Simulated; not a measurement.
# O3TiTb, BLYP +U with spin-orbit coupling: a self-consistent calculation at fixed positions

Program: an electronic-structure code (development build), plane waves with its own PAW datasets. The cell is a known structure type with other elements put in, then strained and with its atoms displaced. It was generated, and needn't be a real material.

## Input

Lengths are in Å, energies in eV and positions fractional. Keys for the starting density, mixing and convergence are left out.

```yaml
crystal:
  lattice:
    - [3.742986, -0.029385, 0.02987]
    - [-0.029385, 3.929321, 0.023597]
    - [0.02987, 0.023597, 3.754282]
  atoms:
    - { symbol: O, position: [0.507171, 0.497805, 0.995055] }
    - { symbol: O, position: [0.993889, 0.500511, 0.500258] }
    - { symbol: O, position: [0.491683, 0.004524, 0.494717] }
    - { symbol: Ti, position: [0.495175, 0.498505, 0.505556], spin: 1, spin_axis: [0.45701, -0.8704, 0.18318] }
    - { symbol: Tb, position: [0.003566, 0.002402, 0.995647], spin: 6, spin_axis: [0.45701, -0.8704, 0.18318] }
kpoints:
  mp_grid: { grid: [5, 5, 5], shift: [0.5, 0.0, 0.0] }
magnetization:
  noncollinear: true
  spin_orbit: true
scf:
  occupations: { method: methfessel_paxton, width: 0.0891 }
hamiltonian:
  pseudopotentials: { kind: paw_fr }
  xc: blyp
  hubbard:
    projectors: all-electron-ortho-atomic
    sites:
      - { species: Tb, l: f, u_eff: 6.73 }
      - { species: Ti, l: d, u_eff: 1.01 }
basis:
  ecutwfc: 420
```

## Result

- Free energy: -14196.7498 eV per cell, -2839.3500 eV per atom (its zero depends on the PAW datasets)
- Energy extrapolated to zero smearing: -14196.7491 eV per cell
- Valence electrons: 49
- k-points at the start of the run: 125
- Spin: spinor wavefunctions
- Total spin moment of the cell: about (3.7, -3.7, -0.1) μB

Electrons near each atom are the smooth valence density's integral over a sphere (radii in Å: O 0.95, Ti 1.40, Tb 1.40). The spheres may overlap, only waves up to 11 Å⁻¹ are summed, and the values aren't ionic charges. The spin moments are the program's own, under a smooth weight round each atom that overlaps its neighbours', so an atom can show some of a neighbour's spin and they needn't add up to the total.

| Atom | Electrons | Spin moment (x, y, z), μB |
|---|---|---|
| O 1 | 5.85 | -0.01, 0.01, 0.00 |
| O 2 | 5.85 | -0.01, 0.01, 0.00 |
| O 3 | 5.80 | -0.01, 0.01, 0.00 |
| Ti 4 | 12.71 | -0.11, 0.11, 0.01 |
| Tb 5 | 16.74 | 3.69, -3.66, -0.07 |

Eigenvalues of the Hubbard occupation matrices (spin and orbital together):

- Ti 4 3d: 0.19 0.19 0.20 0.24 0.25 0.27 0.27 0.28 0.29 0.29
- Tb 5 4f: 0.00 0.00 0.00 0.01 0.01 0.52 1.00 1.00 1.00 1.00 1.00 1.00 1.00 1.00

Long-wave Fourier components of the smooth valence density, as the integral over the cell of the density times exp(-iG·r), in electrons:

| h k l | d, Å | Re | Im |
|---|---|---|---|
| 0 1 0 | 3.929 | -0.04 | -0.49 |
| 0 0 1 | 3.754 | -0.07 | 0.66 |
| 1 0 0 | 3.742 | -0.05 | -0.40 |
| 0 1 1 | 2.731 | 13.3 | -0.28 |
| 1 -1 0 | 2.731 | 13.3 | -0.72 |
| 0 1 -1 | 2.697 | 13.1 | 0.17 |
| 1 1 0 | 2.689 | 13.1 | -0.52 |
| 1 0 1 | 2.672 | 13.0 | 0.28 |
| 1 0 -1 | 2.629 | 12.8 | 0.14 |
| 1 -1 1 | 2.212 | 13.8 | 0.70 |
| 1 1 1 | 2.207 | 13.8 | 0.20 |
| 1 -1 -1 | 2.205 | 13.8 | -0.61 |
| 1 1 -1 | 2.166 | 13.5 | -1.08 |
| 0 2 0 | 1.964 | 21.3 | -0.25 |

This state isn't known to be the ground state. An open f shell has many self-consistent states, and a run often ends in a higher one.
